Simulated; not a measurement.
# Nd4Re2InSi4, PBE: a self-consistent calculation at fixed positions

Program: an electronic-structure code (development build), plane waves with its own PAW datasets. The cell is a known structure type with other elements put in, then strained and with its atoms displaced. It was generated, and needn't be a real material.

## Input

Lengths are in Å, energies in eV and positions fractional. Keys for the starting density, mixing and convergence are left out.

```yaml
crystal:
  lattice:
    - [0.055319, 4.166261, 0.040731]
    - [7.687342, -1.980869, -0.014013]
    - [2.040497, -0.037928, -6.873216]
  atoms:
    - { symbol: Nd, position: [0.392144, 0.739194, 0.93382] }
    - { symbol: Nd, position: [0.672069, 0.352755, 0.055762] }
    - { symbol: Nd, position: [0.62586, 0.169624, 0.647991] }
    - { symbol: Nd, position: [0.45874, 0.827249, 0.344414] }
    - { symbol: Re, position: [0.185635, 0.405189, 0.373779] }
    - { symbol: Re, position: [0.811076, 0.564837, 0.612979] }
    - { symbol: In, position: [0.941834, 0.972346, 0.01836] }
    - { symbol: Si, position: [0.044127, 0.122762, 0.373423] }
    - { symbol: Si, position: [0.0195, 0.872928, 0.599554] }
    - { symbol: Si, position: [0.207228, 0.419086, 0.698535] }
    - { symbol: Si, position: [0.830978, 0.626769, 0.282617] }
kpoints:
  mp_grid: { grid: [5, 3, 3], shift: [0.5, 0.5, 0.5] }
magnetization:
  spin_polarized: false
scf:
  occupations: { method: fermi_dirac }
  lower_state_search: "off"
hamiltonian:
  pseudopotentials: { kind: paw }
  xc: pbe
basis:
  ecutwfc: 420
```

## Result

- Free energy: -59197.6168 eV per cell, -5381.6015 eV per atom (its zero depends on the PAW datasets)
- Energy extrapolated to zero smearing: -59196.6255 eV per cell
- Valence electrons: 115
- k-points at the start of the run: 23
- Spin: not polarised

Electrons near each atom are the smooth valence density's integral over a sphere (radii in Å: Nd 1.40, Re 1.40, In 1.40, Si 1.40). The spheres may overlap, only waves up to 11 Å⁻¹ are summed, and the values aren't ionic charges.

| Atom | Electrons |
|---|---|
| Nd 1 | 11.68 |
| Nd 2 | 11.56 |
| Nd 3 | 11.72 |
| Nd 4 | 11.85 |
| Re 5 | 13.93 |
| Re 6 | 14.09 |
| In 7 | 11.70 |
| Si 8 | 4.01 |
| Si 9 | 3.80 |
| Si 10 | 4.04 |
| Si 11 | 3.95 |

Long-wave Fourier components of the smooth valence density, as its integral over the cell times exp(-iG·r), in electrons:

| h k l | d, Å | Re | Im |
|---|---|---|---|
| 0 1 0 | 7.395 | -9.16 | 3.15 |
| 0 0 1 | 6.874 | -6.29 | -2.26 |
| 0 1 1 | 5.947 | 13.1 | 4.94 |
| 0 1 -1 | 4.444 | 10.8 | 4.52 |
| 1 0 0 | 4.041 | -3.45 | 8.84 |
| 1 -1 0 | 3.977 | -7.82 | 4.38 |
| 0 2 1 | 3.728 | 16.7 | 8.18 |
| 0 2 0 | 3.698 | 0.29 | 11.5 |
| 1 -1 -1 | 3.593 | -7.97 | 5.01 |
| 1 0 1 | 3.577 | -12.8 | 1.88 |
| 0 1 2 | 3.523 | -8.76 | 3.70 |
| 0 0 2 | 3.437 | 13.3 | -1.58 |
| 1 0 -1 | 3.397 | 9.13 | 3.88 |
| 1 -1 1 | 3.309 | 17.6 | -4.76 |

This state isn't known to be the ground state.
